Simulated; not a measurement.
# S2KLu, PBE: a self-consistent calculation at fixed positions

Program: an electronic-structure code (development build), plane waves with its own PAW datasets. The cell is a known structure type with other elements put in, then strained and with its atoms displaced. It was generated, and needn't be a real material.

## Input

Lengths are in Å, energies in eV and positions fractional. Keys for the starting density, mixing and convergence are left out.

```yaml
crystal:
  lattice:
    - [2.015812, 3.70969, 0.009307]
    - [-1.852381, 3.615334, -0.007858]
    - [-0.023391, -2.440161, 7.836501]
  atoms:
    - { symbol: S, position: [0.191897, 0.267268, 0.769206] }
    - { symbol: S, position: [0.735834, 0.703471, 0.210476] }
    - { symbol: K, position: [0.541539, 0.444535, 0.497722] }
    - { symbol: Lu, position: [0.964817, 0.065266, 0.988741] }
kpoints:
  mp_grid: { grid: [5, 5, 3], shift: [0.5, 0.5, 0.5] }
magnetization:
  spin_polarized: false
scf:
  occupations: { method: fermi_dirac, width: 0.0385 }
  lower_state_search: "off"
hamiltonian:
  pseudopotentials: { kind: paw }
  xc: pbe
basis:
  ecutwfc: 420
```

## Result

- Free energy: -18080.9098 eV per cell, -4520.2274 eV per atom (its zero depends on the PAW datasets)
- Energy extrapolated to zero smearing: -18080.9098 eV per cell
- Valence electrons: 46
- k-points at the start of the run: 38
- Spin: not polarised

Electrons near each atom are the smooth valence density's integral over a sphere (radii in Å: S 1.32, K 1.40, Lu 1.40). The spheres may overlap, only waves up to 11 Å⁻¹ are summed, and the values aren't ionic charges.

| Atom | Electrons |
|---|---|
| S 1 | 5.31 |
| S 2 | 5.32 |
| K 3 | 7.86 |
| Lu 4 | 22.69 |

Long-wave Fourier components of the smooth valence density, as its integral over the cell times exp(-iG·r), in electrons:

| h k l | d, Å | Re | Im |
|---|---|---|---|
| 0 0 1 | 7.837 | 17.1 | 1.65 |
| 0 0 2 | 3.918 | 18.2 | 1.99 |
| 1 1 -1 | 3.616 | 11.5 | -5.49 |
| 1 1 0 | 3.494 | 17.5 | -5.16 |
| 1 0 0 | 3.452 | 13.4 | 5.71 |
| 1 0 -1 | 3.335 | 17.3 | 0.23 |
| 0 1 0 | 3.317 | 10.1 | -9.22 |
| 0 1 -1 | 3.231 | 14.9 | -6.69 |
| 1 1 -2 | 3.106 | 27.1 | -4.32 |
| 1 0 1 | 3.008 | 26.6 | 5.28 |
| 0 1 1 | 2.904 | 25.0 | -3.09 |
| 1 1 1 | 2.888 | 10.6 | -3.00 |
| 1 0 -2 | 2.790 | 9.55 | 2.43 |
| 0 1 -2 | 2.740 | 8.66 | -10.0 |

This state isn't known to be the ground state.
